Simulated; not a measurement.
# Li2Rh2F12, PBE +U: a self-consistent calculation at fixed positions

Program: an electronic-structure code (development build), plane waves with its own PAW datasets. The cell is a slab in vacuum. It was generated, and needn't be a real material.

## Input

Lengths are in Å, energies in eV and positions fractional. Keys for the starting density, mixing and convergence are left out.

```yaml
crystal:
  lattice:
    - [4.824824, 0.0, 0.0]
    - [-2.503791, -4.20809, 0.0]
    - [0.0, 0.0, 16.713779]
  atoms:
    - { symbol: Li, position: [0.391501, 0.647739, 0.10612] }
    - { symbol: Li, position: [0.00526, 0.961049, 0.352751] }
    - { symbol: Rh, position: [0.675038, 0.261864, 0.232391] }
    - { symbol: Rh, position: [0.317027, 0.583872, 0.487092] }
    - { symbol: F, position: [0.972958, 0.295652, 0.164837] }
    - { symbol: F, position: [0.61478, 0.607753, 0.435417] }
    - { symbol: F, position: [0.431522, 0.016252, 0.174047] }
    - { symbol: F, position: [0.053571, 0.266211, 0.426448] }
    - { symbol: F, position: [0.657091, 0.587025, 0.171077] }
    - { symbol: F, position: [0.294269, 0.849112, 0.424024] }
    - { symbol: F, position: [0.705827, 0.872246, 0.027706] }
    - { symbol: F, position: [0.391358, 0.243623, 0.277745] }
    - { symbol: F, position: [0.2728, 0.225768, 0.027278] }
    - { symbol: F, position: [0.984005, 0.658632, 0.297887] }
    - { symbol: F, position: [0.081279, 0.673413, 0.017559] }
    - { symbol: F, position: [0.712912, 0.018014, 0.286926] }
kpoints:
  mp_grid: { grid: [4, 4, 1], shift: [0.0, 0.0, 0.0] }
magnetization:
  spin_polarized: false
scf:
  occupations: { method: fermi_dirac }
  lower_state_search: "off"
hamiltonian:
  pseudopotentials: { kind: paw }
  xc: pbe
  hubbard:
    projectors: all-electron-ortho-atomic
    sites: [{ species: Rh, l: d, u_eff: 3.34 }]
basis:
  ecutwfc: 420
```

## Result

- Free energy: -22886.8043 eV per cell, -1430.4253 eV per atom (its zero depends on the PAW datasets)
- Energy extrapolated to zero smearing: -22886.5014 eV per cell
- Valence electrons: 124
- k-points at the start of the run: 10
- Spin: not polarised

Electrons near each atom are the smooth valence density's integral over a sphere (radii in Å: Li 1.40, Rh 1.40, F 0.96). The spheres may overlap, only waves up to 11 Å⁻¹ are summed, and the values aren't ionic charges.

| Atom | Electrons |
|---|---|
| Li 1 | 3.61 |
| Li 2 | 4.25 |
| Rh 3 | 21.25 |
| Rh 4 | 18.02 |
| F 5 | 6.77 |
| F 6 | 6.93 |
| F 7 | 7.15 |
| F 8 | 6.82 |
| F 9 | 6.72 |
| F 10 | 6.82 |
| F 11 | 6.40 |
| F 12 | 7.17 |
| F 13 | 6.35 |
| F 14 | 6.73 |
| F 15 | 6.36 |
| F 16 | 7.04 |

Eigenvalues of the Hubbard occupation matrices (for one spin):

- Rh 3 4d: 0.44 0.44 0.72 0.86 0.91
- Rh 4 4d: 0.35 0.40 0.98 0.99 0.99

Long-wave Fourier components of the smooth valence density, as the integral over the cell of the density times exp(-iG·r), in electrons:

| h k l | d, Å | Re | Im |
|---|---|---|---|
| 0 0 1 | 16.714 | -6.89 | -72.7 |
| 0 0 2 | 8.357 | 3.27 | 1.23 |
| 0 0 3 | 5.571 | -11.0 | -4.79 |
| 1 -1 0 | 4.225 | -8.33 | 6.71 |
| 0 1 0 | 4.208 | -8.85 | -2.25 |
| 0 0 4 | 4.178 | 33.6 | 17.1 |
| 1 0 0 | 4.146 | -11.0 | -2.47 |
| 1 -1 1 | 4.096 | -7.30 | -2.15 |
| 1 -1 -1 | 4.096 | 7.98 | -24.3 |
| 0 1 1 | 4.081 | -1.82 | -8.82 |
| 0 1 -1 | 4.081 | 25.1 | -6.38 |
| 1 0 1 | 4.024 | 16.2 | 21.0 |
| 1 0 -1 | 4.024 | -9.17 | 4.97 |
| 1 -1 2 | 3.770 | 14.3 | 29.1 |

This state isn't known to be the ground state.
